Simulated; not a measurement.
# S8Au2P2O8Pt3Ca2, a composed functional: a self-consistent calculation at fixed positions

Program: an electronic-structure code (development build), plane waves with its own PAW datasets. The cell is a stack of two films. It was generated, and needn't be a real material.

## Input

Lengths are in Å, energies in eV and positions fractional. Keys for the starting density, mixing and convergence are left out.

```yaml
crystal:
  lattice:
    - [6.175885, 0.002819, -0.013235]
    - [0.169899, -7.310856, -0.019363]
    - [-0.026126, 0.031657, 12.143152]
  atoms:
    - { symbol: S, position: [0.793599, 0.334884, 0.235773] }
    - { symbol: S, position: [0.059925, 0.65708, 0.541746] }
    - { symbol: S, position: [0.392346, 0.611396, 0.112554] }
    - { symbol: S, position: [0.293771, 0.208053, 0.060014] }
    - { symbol: S, position: [0.611272, 0.682271, 0.408782] }
    - { symbol: S, position: [0.28158, 0.35645, 0.366644] }
    - { symbol: Au, position: [0.304876, 0.899944, 0.079963] }
    - { symbol: Au, position: [0.919865, 0.480119, 0.385875] }
    - { symbol: S, position: [0.109628, 0.955029, 0.260104] }
    - { symbol: S, position: [0.766238, 0.040064, 0.498649] }
    - { symbol: P, position: [0.108183, 0.203055, 0.220428] }
    - { symbol: P, position: [0.731922, 0.802239, 0.553276] }
    - { symbol: O, position: [0.459645, 0.936891, 0.690862] }
    - { symbol: O, position: [0.664362, 0.12258, 0.827497] }
    - { symbol: O, position: [0.222606, 0.161856, 0.819028] }
    - { symbol: O, position: [0.95417, 0.784391, 0.850732] }
    - { symbol: O, position: [0.195068, 0.548994, 0.716742] }
    - { symbol: O, position: [0.731915, 0.532994, 0.69541] }
    - { symbol: O, position: [0.944453, 0.879977, 0.663626] }
    - { symbol: O, position: [0.44787, 0.798198, 0.879656] }
    - { symbol: Pt, position: [0.217981, 0.832238, 0.770155] }
    - { symbol: Pt, position: [0.695005, 0.870598, 0.762692] }
    - { symbol: Pt, position: [0.451229, 0.110549, 0.918352] }
    - { symbol: Ca, position: [0.01066, 0.372594, 0.842776] }
    - { symbol: Ca, position: [0.413494, 0.340721, 0.697409] }
kpoints:
  mp_grid: { grid: [3, 3, 2], shift: [0.0, 0.0, 0.5] }
magnetization:
  spin_polarized: false
scf:
  occupations: { method: fermi_dirac }
  lower_state_search: "off"
hamiltonian:
  pseudopotentials: { kind: paw }
  xc:
    exchange: { pbe: { weight: 1.0, kappa: 1.056, mu: 0.2095 } }
    correlation: { pbe: { weight: 1.0, beta: 0.0836 } }
basis:
  ecutwfc: 420
```

## Result

- Free energy: -80618.2396 eV per cell, -3224.7296 eV per atom (its zero depends on the PAW datasets)
- Energy extrapolated to zero smearing: -80617.9798 eV per cell
- Valence electrons: 218
- k-points at the start of the run: 9
- Spin: not polarised

Electrons near each atom are the smooth valence density's integral over a sphere (radii in Å: S 1.32, Au 1.40, P 1.39, O 0.95, Pt 1.40, Ca 1.40). The spheres may overlap, only waves up to 11 Å⁻¹ are summed, and the values aren't ionic charges.

| Atom | Electrons |
|---|---|
| S 1 | 5.42 |
| S 2 | 5.17 |
| S 3 | 5.22 |
| S 4 | 5.85 |
| S 5 | 5.34 |
| S 6 | 5.17 |
| Au 7 | 18.08 |
| Au 8 | 18.02 |
| S 9 | 5.54 |
| S 10 | 5.51 |
| P 11 | 5.23 |
| P 12 | 5.45 |
| O 13 | 5.86 |
| O 14 | 5.86 |
| O 15 | 5.74 |
| O 16 | 5.63 |
| O 17 | 5.58 |
| O 18 | 5.39 |
| O 19 | 5.67 |
| O 20 | 5.57 |
| Pt 21 | 17.29 |
| Pt 22 | 17.79 |
| Pt 23 | 18.04 |
| Ca 24 | 8.58 |
| Ca 25 | 8.66 |

Long-wave Fourier components of the smooth valence density, as its integral over the cell times exp(-iG·r), in electrons:

| h k l | d, Å | Re | Im |
|---|---|---|---|
| 0 0 1 | 12.143 | 14.1 | 54.0 |
| 0 1 0 | 7.311 | 25.1 | 20.5 |
| 0 1 -1 | 6.278 | 59.6 | -35.0 |
| 0 1 1 | 6.249 | 15.2 | 20.0 |
| 1 0 0 | 6.174 | -4.99 | -21.3 |
| 0 0 2 | 6.072 | -40.6 | 24.7 |
| 1 0 -1 | 5.513 | -26.8 | -19.8 |
| 1 0 1 | 5.494 | -29.7 | -53.7 |
| 1 1 0 | 4.771 | -32.6 | -11.2 |
| 0 1 -2 | 4.683 | -19.1 | 0.81 |
| 1 -1 0 | 4.665 | -27.7 | -17.7 |
| 0 1 2 | 4.659 | 15.9 | -16.7 |
| 1 1 -1 | 4.450 | 33.2 | 0.20 |
| 1 1 1 | 4.431 | -28.3 | -29.1 |

This state isn't known to be the ground state.
